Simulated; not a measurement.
# Y2As2, a composed functional with spin-orbit coupling: a self-consistent calculation at fixed positions

Program: an electronic-structure code (development build), plane waves with its own PAW datasets. The cell is strained, with displaced atoms. It was generated, and needn't be a real material.

## Input

Lengths are in Å, energies in eV and positions fractional. Keys for the starting density, mixing and convergence are left out.

```yaml
crystal:
  lattice:
    - [-2.784102, 5.946205, 2.959323]
    - [2.796409, 0.014181, 2.943267]
    - [2.825343, 3.0011, -0.014753]
  atoms:
    - { symbol: "Y", position: [0.963489, 0.021638, 0.987692] }
    - { symbol: "Y", position: [0.52695, 0.502508, 0.034054] }
    - { symbol: As, position: [0.292797, 0.680322, 0.499784] }
    - { symbol: As, position: [0.798098, 0.191812, 0.489513] }
kpoints:
  mp_grid: { grid: [2, 3, 3], shift: [0, 0, 0] }
magnetization:
  noncollinear: true
  spin_orbit: true
scf:
  occupations: { method: fermi_dirac }
hamiltonian:
  pseudopotentials: { kind: paw_fr }
  xc:
    exchange: pbe
    correlation: pbe
    exx: { coeff: 0.355, omega: 0.262 }
basis:
  ecutwfc: 420
```

## Result

The hybrid ran on the mesh above. Its free energy and density were then corrected to a 3×5×5 mesh, by adding the change that a PBE run showed between the two meshes.

- Free energy: -17419.3053 eV per cell, -4354.8263 eV per atom (its zero depends on the PAW datasets)
- Valence electrons: 52
- k-points at the start of the run: 10
- Spin: spinor wavefunctions, with every site's spin moment under 0.01 μB

Electrons near each atom are the smooth valence density's integral over a sphere (radii in Å: Y 1.40, As 1.40). The spheres may overlap, only waves up to 11 Å⁻¹ are summed, and the values aren't ionic charges.

| Atom | Electrons |
|---|---|
| Y 1 | 9.00 |
| Y 2 | 8.90 |
| As 3 | 14.25 |
| As 4 | 14.56 |

Long-wave Fourier components of the smooth valence density, as its integral over the cell times exp(-iG·r), in electrons:

| h k l | d, Å | Re | Im |
|---|---|---|---|
| 1 0 0 | 6.711 | 0.31 | 3.39 |
| 1 0 1 | 3.591 | 0.47 | 4.14 |
| 0 1 0 | 3.539 | -0.78 | -1.11 |
| 0 1 1 | 3.422 | 0.22 | 1.09 |
| 0 0 1 | 3.388 | -10.2 | -1.55 |
| 1 1 1 | 3.365 | -10.4 | -4.57 |
| 2 0 0 | 3.356 | -7.52 | 12.5 |
| 1 -1 0 | 3.342 | -5.54 | 15.1 |
| 2 0 1 | 2.983 | 26.2 | -10.5 |
| 1 1 0 | 2.955 | 30.1 | 1.88 |
| 1 -1 -1 | 2.808 | 23.7 | -11.2 |
| 2 1 1 | 2.715 | -0.36 | 4.42 |
| 1 0 -1 | 2.662 | -0.90 | 0.69 |
| 2 -1 0 | 2.639 | -0.54 | 3.86 |

This state isn't known to be the ground state.
